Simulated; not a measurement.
# La2O6Mn2, r2SCAN: a self-consistent calculation at fixed positions

Program: an electronic-structure code (development build), plane waves with its own PAW datasets. The cell is a slab in vacuum. It was generated, and needn't be a real material.

## Input

Lengths are in Å, energies in eV and positions fractional. Keys for the starting density, mixing and convergence are left out.

```yaml
crystal:
  lattice:
    - [5.699521, 0.0, 0.0]
    - [-0.207166, -4.000109, 0.0]
    - [0.0, 0.0, 21.32678308]
  atoms:
    - { symbol: La, position: [0.419749, 0.040738, 0.46830274] }
    - { symbol: La, position: [0.874899, 0.98938, 0.59972486] }
    - { symbol: O, position: [0.155042, 0.48263, 0.39855988] }
    - { symbol: O, position: [0.665715, 0.54192, 0.52371239] }
    - { symbol: O, position: [0.645833, 0.544789, 0.40732534] }
    - { symbol: O, position: [0.143191, 0.51425, 0.53813291] }
    - { symbol: O, position: [0.871761, 0.01728, 0.47164425] }
    - { symbol: O, position: [0.391224, 0.957354, 0.60144013] }
    - { symbol: Mn, position: [0.915883, 0.49443, 0.46356095] }
    - { symbol: Mn, position: [0.37341, 0.49273, 0.60037023] }
kpoints:
  mp_grid: { grid: [3, 5, 1], shift: [0.0, 0.0, 0.0] }
magnetization:
  spin_polarized: false
scf:
  occupations: { method: fermi_dirac }
  lower_state_search: "off"
hamiltonian:
  pseudopotentials: { kind: paw }
  xc: r2scan
efield:
  axis: 3
  dipole_correction: true
  amplitude: 0.005
basis:
  ecutwfc: 500
```

## Result

- Free energy: -23748.4901 eV per cell, -2374.8490 eV per atom (its zero depends on the PAW datasets)
- Energy extrapolated to zero smearing: -23748.2442 eV per cell
- Valence electrons: 88
- k-points at the start of the run: 8
- Spin: not polarised

Electrons near each atom are the smooth valence density's integral over a sphere (radii in Å: La 1.40, O 0.95, Mn 1.40). The spheres may overlap, only waves up to 11 Å⁻¹ are summed, and the values aren't ionic charges.

| Atom | Electrons |
|---|---|
| La 1 | 7.99 |
| La 2 | 8.03 |
| O 3 | 5.42 |
| O 4 | 5.65 |
| O 5 | 5.47 |
| O 6 | 5.67 |
| O 7 | 5.63 |
| O 8 | 5.63 |
| Mn 9 | 15.13 |
| Mn 10 | 14.81 |

Long-wave Fourier components of the smooth valence density, as its integral over the cell times exp(-iG·r), in electrons:

| h k l | d, Å | Re | Im |
|---|---|---|---|
| 0 0 1 | 21.327 | -77.8 | 7.38 |
| 0 0 2 | 10.663 | 51.6 | -9.86 |
| 0 0 3 | 7.109 | -20.4 | 5.62 |
| 1 0 0 | 5.692 | 0.68 | -0.33 |
| 1 0 1 | 5.499 | 4.19 | -7.71 |
| 1 0 -1 | 5.499 | -8.08 | 5.16 |
| 0 0 4 | 5.332 | -4.59 | 3.36 |
| 1 0 2 | 5.021 | -5.32 | 16.1 |
| 1 0 -2 | 5.021 | 15.7 | -5.43 |
| 1 0 3 | 4.443 | 3.06 | -21.7 |
| 1 0 -3 | 4.443 | -21.0 | 1.85 |
| 0 0 5 | 4.265 | 16.5 | -13.0 |
| 0 1 0 | 4.000 | -22.5 | 1.41 |
| 0 1 1 | 3.932 | 19.0 | 2.60 |

This state isn't known to be the ground state.
